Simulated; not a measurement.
# Al2H6, a composed functional: a self-consistent calculation at fixed positions

Program: an electronic-structure code (development build), plane waves with its own PAW datasets. The cell matches entry 4343802 of the Crystallography Open Database, at 1.008 times its volume per atom.

## Input

Lengths are in Å, energies in eV and positions fractional. Keys for the starting density, mixing and convergence are left out.

```yaml
crystal:
  lattice:
    - [2.22141, 3.847593, 0.0]
    - [-2.22141, 3.847593, 0.0]
    - [0.0, -2.565062, 3.935358]
  atoms:
    - { symbol: Al, position: [0.0, 0.0, 0.0] }
    - { symbol: Al, position: [0.5, 0.5, 0.5] }
    - { symbol: H, position: [0.878, 0.622, 0.75] }
    - { symbol: H, position: [0.25, 0.878, 0.75] }
    - { symbol: H, position: [0.622, 0.25, 0.75] }
    - { symbol: H, position: [0.122, 0.378, 0.25] }
    - { symbol: H, position: [0.75, 0.122, 0.25] }
    - { symbol: H, position: [0.378, 0.75, 0.25] }
kpoints:
  mp_grid: { grid: [5, 5, 5], shift: [0.0, 0.0, 0.5] }
magnetization:
  spin_polarized: false
scf:
  occupations: { method: fermi_dirac }
  lower_state_search: "off"
hamiltonian:
  pseudopotentials: { kind: paw }
  xc:
    exchange: { pbe: { weight: 1.0, kappa: 0.883, mu: 0.1274 } }
    correlation: lda
basis:
  ecutwfc: 420
```

## Result

- Free energy: -1170.4587 eV per cell, -146.3073 eV per atom (its zero depends on the PAW datasets)
- Energy extrapolated to zero smearing: -1170.4587 eV per cell
- Valence electrons: 12
- k-points at the start of the run: 19
- Spin: not polarised

Electrons near each atom are the smooth valence density's integral over a sphere (radii in Å: Al 1.40, H 0.66). The spheres may overlap, only waves up to 11 Å⁻¹ are summed, and the values aren't ionic charges.

| Atom | Electrons |
|---|---|
| Al 1 | 2.48 |
| Al 2 | 2.48 |
| H 3 | 0.76 |
| H 4 | 0.76 |
| H 5 | 0.76 |
| H 6 | 0.76 |
| H 7 | 0.76 |
| H 8 | 0.76 |

Long-wave Fourier components of the smooth valence density, as its integral over the cell times exp(-iG·r), in electrons:

| h k l | d, Å | Re | Im |
|---|---|---|---|
| 1 1 0 | 3.223 | 1.84 | 0.00 |
| 0 1 -1 | 3.223 | 1.84 | 0.00 |
| 1 0 -1 | 3.223 | 1.84 | 0.00 |
| 0 1 1 | 2.342 | -0.47 | 0.00 |
| 1 0 1 | 2.342 | -0.47 | 0.00 |
| 1 1 -2 | 2.342 | -0.47 | 0.00 |
| 1 2 -1 | 2.221 | -1.71 | 0.00 |
| 2 1 -1 | 2.221 | -1.71 | 0.00 |
| 1 -1 0 | 2.221 | -1.71 | 0.00 |
| 0 0 2 | 1.968 | -3.28 | 0.00 |
| 1 2 0 | 1.935 | 2.42 | 0.00 |
| 1 2 -2 | 1.935 | -2.42 | 0.00 |
| 2 1 0 | 1.935 | -2.42 | 0.00 |
| 2 1 -2 | 1.935 | 2.42 | 0.00 |

This state isn't known to be the ground state.
